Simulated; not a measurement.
# Ba3In2Br2O5, PBE: a self-consistent calculation at fixed positions

Program: an electronic-structure code (development build), plane waves with its own PAW datasets. The cell matches entry 2002540 of the Crystallography Open Database, at 0.975 times its volume per atom.

## Input

Lengths are in Å, energies in eV and positions fractional. Keys for the starting density, mixing and convergence are left out.

```yaml
crystal:
  lattice:
    - [0.0, 4.219433, 0.0]
    - [4.219433, 0.0, 0.0]
    - [2.109716, 2.109716, -12.820745]
  atoms:
    - { symbol: Ba, position: [0.5, 0.5, 0.0] }
    - { symbol: Ba, position: [0.3448, 0.3448, 0.3104] }
    - { symbol: Ba, position: [0.6552, 0.6552, 0.6896] }
    - { symbol: In, position: [0.0794, 0.0794, 0.8412] }
    - { symbol: In, position: [0.9206, 0.9206, 0.1588] }
    - { symbol: Br, position: [0.2048, 0.2048, 0.5904] }
    - { symbol: Br, position: [0.7952, 0.7952, 0.4096] }
    - { symbol: O, position: [0.5896, 0.0896, 0.8208] }
    - { symbol: O, position: [0.0896, 0.5896, 0.8208] }
    - { symbol: O, position: [0.4104, 0.9104, 0.1792] }
    - { symbol: O, position: [0.9104, 0.4104, 0.1792] }
    - { symbol: O, position: [0.0, 0.0, 0.0] }
kpoints:
  mp_grid: { grid: [4, 4, 2], shift: [0.0, 0.0, 0.5] }
magnetization:
  spin_polarized: false
scf:
  occupations: { method: fermi_dirac }
  lower_state_search: "off"
hamiltonian:
  pseudopotentials: { kind: paw }
  xc: pbe
basis:
  ecutwfc: 420
```

## Result

- Free energy: -37460.5626 eV per cell, -3121.7135 eV per atom (its zero depends on the PAW datasets)
- Energy extrapolated to zero smearing: -37460.5625 eV per cell
- Valence electrons: 100
- k-points at the start of the run: 10
- Spin: not polarised

Electrons near each atom are the smooth valence density's integral over a sphere (radii in Å: Ba 1.40, In 1.40, Br 1.40, O 0.95). The spheres may overlap, only waves up to 11 Å⁻¹ are summed, and the values aren't ionic charges.

| Atom | Electrons |
|---|---|
| Ba 1 | 7.34 |
| Ba 2 | 7.43 |
| Ba 3 | 7.43 |
| In 4 | 11.80 |
| In 5 | 11.80 |
| Br 6 | 6.15 |
| Br 7 | 6.15 |
| O 8 | 5.67 |
| O 9 | 5.67 |
| O 10 | 5.67 |
| O 11 | 5.67 |
| O 12 | 5.71 |

Long-wave Fourier components of the smooth valence density, as its integral over the cell times exp(-iG·r), in electrons:

| h k l | d, Å | Re | Im |
|---|---|---|---|
| 0 0 1 | 12.821 | 20.9 | 0.00 |
| 0 0 2 | 6.410 | -16.5 | 0.00 |
| 0 0 3 | 4.274 | -17.3 | 0.00 |
| 0 1 0 | 4.163 | 12.7 | 0.00 |
| 0 1 1 | 4.163 | 12.7 | 0.00 |
| 1 0 0 | 4.163 | 12.7 | 0.00 |
| 1 0 1 | 4.163 | 12.7 | 0.00 |
| 0 1 2 | 3.784 | 5.06 | 0.00 |
| 0 1 -1 | 3.784 | 5.06 | 0.00 |
| 1 0 2 | 3.784 | 5.06 | 0.00 |
| 1 0 -1 | 3.784 | 5.06 | 0.00 |
| 0 1 3 | 3.258 | -6.57 | 0.00 |
| 0 1 -2 | 3.258 | -6.57 | 0.00 |
| 1 0 3 | 3.258 | -6.57 | 0.00 |

This state isn't known to be the ground state.
